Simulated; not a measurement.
# Br6Sc2, PBE: a self-consistent calculation at fixed positions

Program: an electronic-structure code (development build), plane waves with its own PAW datasets. The cell is a known structure type with other elements put in, then strained and with its atoms displaced. It was generated, and needn't be a real material.

## Input

Lengths are in Å, energies in eV and positions fractional. Keys for the starting density, mixing and convergence are left out.

```yaml
crystal:
  lattice:
    - [3.347926, 5.872777, -0.023036]
    - [-3.377464, 5.889831, -0.004418]
    - [-0.007439, -3.935585, 6.33072]
  atoms:
    - { symbol: Br, position: [0.061139, 0.418643, 0.238358] }
    - { symbol: Br, position: [0.749702, 0.10491, 0.239387] }
    - { symbol: Br, position: [0.420583, 0.725295, 0.243257] }
    - { symbol: Br, position: [0.928811, 0.575143, 0.800254] }
    - { symbol: Br, position: [0.260741, 0.912078, 0.743857] }
    - { symbol: Br, position: [0.61169, 0.24899, 0.784945] }
    - { symbol: Sc, position: [0.348022, 0.322367, 0.008247] }
    - { symbol: Sc, position: [0.665255, 0.653357, 0.013183] }
kpoints:
  mp_grid: { grid: [3, 3, 3], shift: [0.5, 0.0, 0.5] }
magnetization:
  spin_polarized: false
scf:
  occupations: { method: fermi_dirac }
  lower_state_search: "off"
hamiltonian:
  pseudopotentials: { kind: paw }
  xc: pbe
basis:
  ecutwfc: 420
```

## Result

- Free energy: -20984.1486 eV per cell, -2623.0186 eV per atom (its zero depends on the PAW datasets)
- Energy extrapolated to zero smearing: -20984.1486 eV per cell
- Valence electrons: 64
- k-points at the start of the run: 14
- Spin: not polarised

Electrons near each atom are the smooth valence density's integral over a sphere (radii in Å: Br 1.40, Sc 1.40). The spheres may overlap, only waves up to 11 Å⁻¹ are summed, and the values aren't ionic charges.

| Atom | Electrons |
|---|---|
| Br 1 | 6.11 |
| Br 2 | 6.10 |
| Br 3 | 6.11 |
| Br 4 | 6.13 |
| Br 5 | 6.07 |
| Br 6 | 6.11 |
| Sc 7 | 9.48 |
| Sc 8 | 9.48 |

Long-wave Fourier components of the smooth valence density, as its integral over the cell times exp(-iG·r), in electrons:

| h k l | d, Å | Re | Im |
|---|---|---|---|
| 0 0 1 | 6.321 | 22.3 | -1.62 |
| 1 1 -1 | 5.625 | -8.66 | 0.89 |
| 0 1 0 | 5.595 | -10.4 | -1.44 |
| 1 0 0 | 5.558 | -8.92 | 1.65 |
| 1 1 0 | 4.987 | -5.83 | -1.39 |
| 1 0 -1 | 4.979 | -9.17 | 1.47 |
| 0 1 -1 | 4.974 | -9.84 | -3.21 |
| 1 1 -2 | 3.700 | -6.29 | 1.54 |
| 0 1 1 | 3.688 | -8.78 | 0.40 |
| 1 0 1 | 3.664 | -6.50 | 2.13 |
| 1 2 -1 | 3.395 | 4.34 | 1.89 |
| 2 1 -1 | 3.380 | 3.54 | 0.73 |
| 1 -1 0 | 3.363 | 1.65 | -1.22 |
| 1 0 -2 | 3.189 | -5.57 | -1.42 |

This state isn't known to be the ground state.
